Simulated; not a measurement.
# RbCd4P3, LDA: a self-consistent calculation at fixed positions

Program: an electronic-structure code (development build), plane waves with its own PAW datasets. The cell is a known structure type with other elements put in, at an estimated volume, with no exact symmetry. It was generated, and needn't be a real material.

## Input

Lengths are in Å, energies in eV and positions fractional. Keys for the starting density, mixing and convergence are left out.

```yaml
crystal:
  lattice:
    - [4.37059542, -0.00209609, 0.00856681]
    - [-0.00209609, 4.3550413, -0.00083784]
    - [0.02124947, -0.00207924, 10.79812861]
  atoms:
    - { symbol: Rb, position: [0.998076, 0.948097, 0.513887] }
    - { symbol: Cd, position: [0.050846, 0.603082, 0.152027] }
    - { symbol: Cd, position: [0.511147, 0.001939, 0.159186] }
    - { symbol: Cd, position: [0.9962, 0.456088, 0.845794] }
    - { symbol: Cd, position: [0.517195, 0.966929, 0.843833] }
    - { symbol: P, position: [0.432804, 0.506513, 0.325486] }
    - { symbol: P, position: [0.505226, 0.540623, 0.71987] }
    - { symbol: P, position: [0.027972, 0.037498, 0.00307] }
kpoints:
  mp_grid: { grid: [4, 4, 2], shift: [0.0, 0.0, 0.0] }
magnetization:
  spin_polarized: false
scf:
  occupations: { method: gaussian, width: 0.0468 }
  lower_state_search: "off"
hamiltonian:
  pseudopotentials: { kind: paw }
  xc: lda
basis:
  ecutwfc: 420
```

## Result

- Free energy: -37819.8323 eV per cell, -4727.4790 eV per atom (its zero depends on the PAW datasets)
- Energy extrapolated to zero smearing: -37819.8313 eV per cell
- Valence electrons: 104
- k-points at the start of the run: 20
- Spin: not polarised

Electrons near each atom are the smooth valence density's integral over a sphere (radii in Å: Rb 1.40, Cd 1.40, P 1.39). The spheres may overlap, only waves up to 11 Å⁻¹ are summed, and the values aren't ionic charges.

| Atom | Electrons |
|---|---|
| Rb 1 | 7.43 |
| Cd 2 | 18.85 |
| Cd 3 | 18.76 |
| Cd 4 | 18.86 |
| Cd 5 | 18.91 |
| P 6 | 4.20 |
| P 7 | 4.54 |
| P 8 | 4.55 |

Long-wave Fourier components of the smooth valence density, as its integral over the cell times exp(-iG·r), in electrons:

| h k l | d, Å | Re | Im |
|---|---|---|---|
| 0 0 1 | 10.798 | 36.5 | 0.96 |
| 0 0 2 | 5.399 | -21.3 | 0.49 |
| 1 0 0 | 4.371 | 2.21 | -3.51 |
| 0 1 0 | 4.355 | 5.93 | 10.7 |
| 1 0 1 | 4.057 | -6.64 | -0.27 |
| 1 0 -1 | 4.046 | 5.43 | -2.05 |
| 0 1 -1 | 4.040 | -6.98 | 4.56 |
| 0 1 1 | 4.038 | 8.29 | -0.42 |
| 0 0 3 | 3.599 | -56.9 | -0.28 |
| 1 0 2 | 3.404 | 7.72 | -0.83 |
| 1 0 -2 | 3.390 | 16.4 | 1.83 |
| 0 1 -2 | 3.390 | -1.89 | 1.91 |
| 0 1 2 | 3.389 | 16.8 | -6.23 |
| 1 -1 0 | 3.086 | -43.3 | 4.11 |

This state isn't known to be the ground state.
